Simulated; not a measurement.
# Cr6B12, PBE: a self-consistent calculation at fixed positions

Program: an electronic-structure code (development build), plane waves with its own PAW datasets. The cell is disordered. It was generated, and needn't be a real material.

## Input

Lengths are in Å, energies in eV and positions fractional. Keys for the starting density, mixing and convergence are left out.

```yaml
crystal:
  lattice:
    - [5.398993, -0.30628, -0.967068]
    - [-0.181903, 5.468972, -0.042646]
    - [0.075427, 0.086749, 4.671904]
  atoms:
    - { symbol: Cr, position: [0.13612, 0.304406, 0.759] }
    - { symbol: Cr, position: [0.496279, 0.689914, 0.365491] }
    - { symbol: Cr, position: [0.902488, 0.628281, 0.268353] }
    - { symbol: Cr, position: [0.271819, 0.964665, 0.046649] }
    - { symbol: Cr, position: [0.541539, 0.335986, 0.100716] }
    - { symbol: Cr, position: [0.880029, 0.898158, 0.661031] }
    - { symbol: B, position: [0.317623, 0.234644, 0.41278] }
    - { symbol: B, position: [0.029592, 0.072937, 0.328125] }
    - { symbol: B, position: [0.792439, 0.945417, 0.066573] }
    - { symbol: B, position: [0.5475, 0.717806, 0.937987] }
    - { symbol: B, position: [0.206609, 0.453336, 0.170337] }
    - { symbol: B, position: [0.756872, 0.305498, 0.782456] }
    - { symbol: B, position: [0.480365, 0.433496, 0.677785] }
    - { symbol: B, position: [0.341867, 0.951937, 0.576454] }
    - { symbol: B, position: [0.216394, 0.653463, 0.608742] }
    - { symbol: B, position: [0.069398, 0.641303, 0.906174] }
    - { symbol: B, position: [0.63781, 0.037293, 0.333551] }
    - { symbol: B, position: [0.833031, 0.289127, 0.439746] }
kpoints:
  mp_grid: { grid: [4, 4, 4], shift: [0.5, 0.5, 0.0] }
magnetization:
  spin_polarized: false
scf:
  occupations: { method: fermi_dirac, width: 0.0158 }
  lower_state_search: "off"
hamiltonian:
  pseudopotentials: { kind: paw }
  xc: pbe
basis:
  ecutwfc: 420
```

## Result

- Free energy: -22127.9556 eV per cell, -1229.3309 eV per atom (its zero depends on the PAW datasets)
- Energy extrapolated to zero smearing: -22127.9519 eV per cell
- Valence electrons: 120
- k-points at the start of the run: 32
- Spin: not polarised

Electrons near each atom are the smooth valence density's integral over a sphere (radii in Å: Cr 1.40, B 1.15). The spheres may overlap, only waves up to 11 Å⁻¹ are summed, and the values aren't ionic charges.

| Atom | Electrons |
|---|---|
| Cr 1 | 14.81 |
| Cr 2 | 14.91 |
| Cr 3 | 14.45 |
| Cr 4 | 14.35 |
| Cr 5 | 14.88 |
| Cr 6 | 14.42 |
| B 7 | 3.73 |
| B 8 | 3.45 |
| B 9 | 3.38 |
| B 10 | 3.08 |
| B 11 | 3.48 |
| B 12 | 3.12 |
| B 13 | 3.60 |
| B 14 | 3.20 |
| B 15 | 3.49 |
| B 16 | 3.54 |
| B 17 | 3.65 |
| B 18 | 3.61 |

Long-wave Fourier components of the smooth valence density, as its integral over the cell times exp(-iG·r), in electrons:

| h k l | d, Å | Re | Im |
|---|---|---|---|
| 0 1 0 | 5.451 | -1.74 | 5.62 |
| 1 0 0 | 5.401 | 0.29 | -4.30 |
| 0 0 1 | 4.612 | 2.72 | -9.09 |
| 1 -1 0 | 4.014 | 14.9 | -6.68 |
| 1 0 -1 | 3.824 | -12.8 | -26.8 |
| 1 1 0 | 3.681 | -3.30 | -1.28 |
| 0 1 -1 | 3.528 | -9.47 | -20.4 |
| 0 1 1 | 3.514 | 13.7 | -1.86 |
| 1 0 1 | 3.258 | 0.53 | 6.76 |
| 1 -1 -1 | 3.220 | 10.6 | -27.8 |
| 1 1 -1 | 3.049 | 8.62 | 0.82 |
| 1 -1 1 | 2.867 | -22.1 | -9.49 |
| 1 1 1 | 2.731 | -4.46 | -3.45 |
| 0 2 0 | 2.726 | -6.68 | 10.7 |

This state isn't known to be the ground state.
